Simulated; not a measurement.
# In2Se4Hg, r2SCAN: a self-consistent calculation at fixed positions

Program: an electronic-structure code (development build), plane waves with its own PAW datasets. The cell is a crystal's, with a point defect. It was generated, and needn't be a real material. It carries a charge of +2 e.

## Input

Lengths are in Å, energies in eV and positions fractional. Keys for the starting density, mixing and convergence are left out.

```yaml
crystal:
  lattice:
    - [0.009151, 5.852161, -0.022983]
    - [5.90091, 0.009151, 0.004115]
    - [2.950819, 2.954181, -6.011772]
  atoms:
    - { symbol: In, position: [0.356905, 0.36209, 0.740762] }
    - { symbol: Se, position: [0.543427, 0.083967, 0.279088] }
    - { symbol: Se, position: [0.88281, 0.818515, 0.729127] }
    - { symbol: Se, position: [0.13476, 0.632851, 0.287734] }
    - { symbol: Hg, position: [0.035879, 0.989704, 0.997952] }
    - { symbol: Se, position: [0.71428, 0.274379, 0.496142] }
    - { symbol: In, position: [0.49893, 0.494024, 0.988458] }
kpoints:
  mp_grid: { grid: [4, 4, 3], shift: [0.0, 0.0, 0.0] }
magnetization:
  spin_polarized: false
scf:
  occupations: { method: tetrahedron }
hamiltonian:
  pseudopotentials: { kind: paw }
  xc: r2scan
total_charge: 2
basis:
  ecutwfc: 500
```

## Result

- Free energy: -46976.1251 eV per cell, -6710.8750 eV per atom (its zero depends on the PAW datasets)
- Valence electrons: 108
- k-points at the start of the run: 26
- Spin: not polarised

Electrons near each atom are the smooth valence density's integral over a sphere (radii in Å: In 1.40, Se 1.40, Hg 1.40). The spheres may overlap, only waves up to 11 Å⁻¹ are summed, and the values aren't ionic charges.

| Atom | Electrons |
|---|---|
| In 1 | 11.58 |
| Se 2 | 14.66 |
| Se 3 | 14.71 |
| Se 4 | 14.71 |
| Hg 5 | 18.56 |
| Se 6 | 14.75 |
| In 7 | 11.45 |

Long-wave Fourier components of the smooth valence density, as the integral over the cell of the density times exp(-iG·r), in electrons:

| h k l | d, Å | Re | Im |
|---|---|---|---|
| 0 0 1 | 6.002 | 5.79 | -2.17 |
| 0 1 0 | 5.299 | 5.99 | -5.05 |
| 0 1 1 | 5.293 | 6.29 | 7.68 |
| 1 0 1 | 5.277 | 1.24 | -8.86 |
| 1 0 0 | 5.244 | 2.56 | 4.05 |
| 1 1 1 | 4.162 | 13.9 | -7.44 |
| 1 -1 0 | 4.149 | 8.36 | -17.2 |
| 1 1 2 | 3.427 | 40.4 | -37.2 |
| 1 -1 1 | 3.423 | 36.7 | 43.8 |
| 1 1 0 | 3.413 | 21.4 | 38.2 |
| 1 -1 -1 | 3.402 | 33.5 | -41.0 |
| 1 0 2 | 3.315 | 6.68 | 8.58 |
| 0 1 -1 | 3.314 | 8.49 | 12.9 |
| 0 1 2 | 3.310 | 2.55 | -18.2 |

This state isn't known to be the ground state.
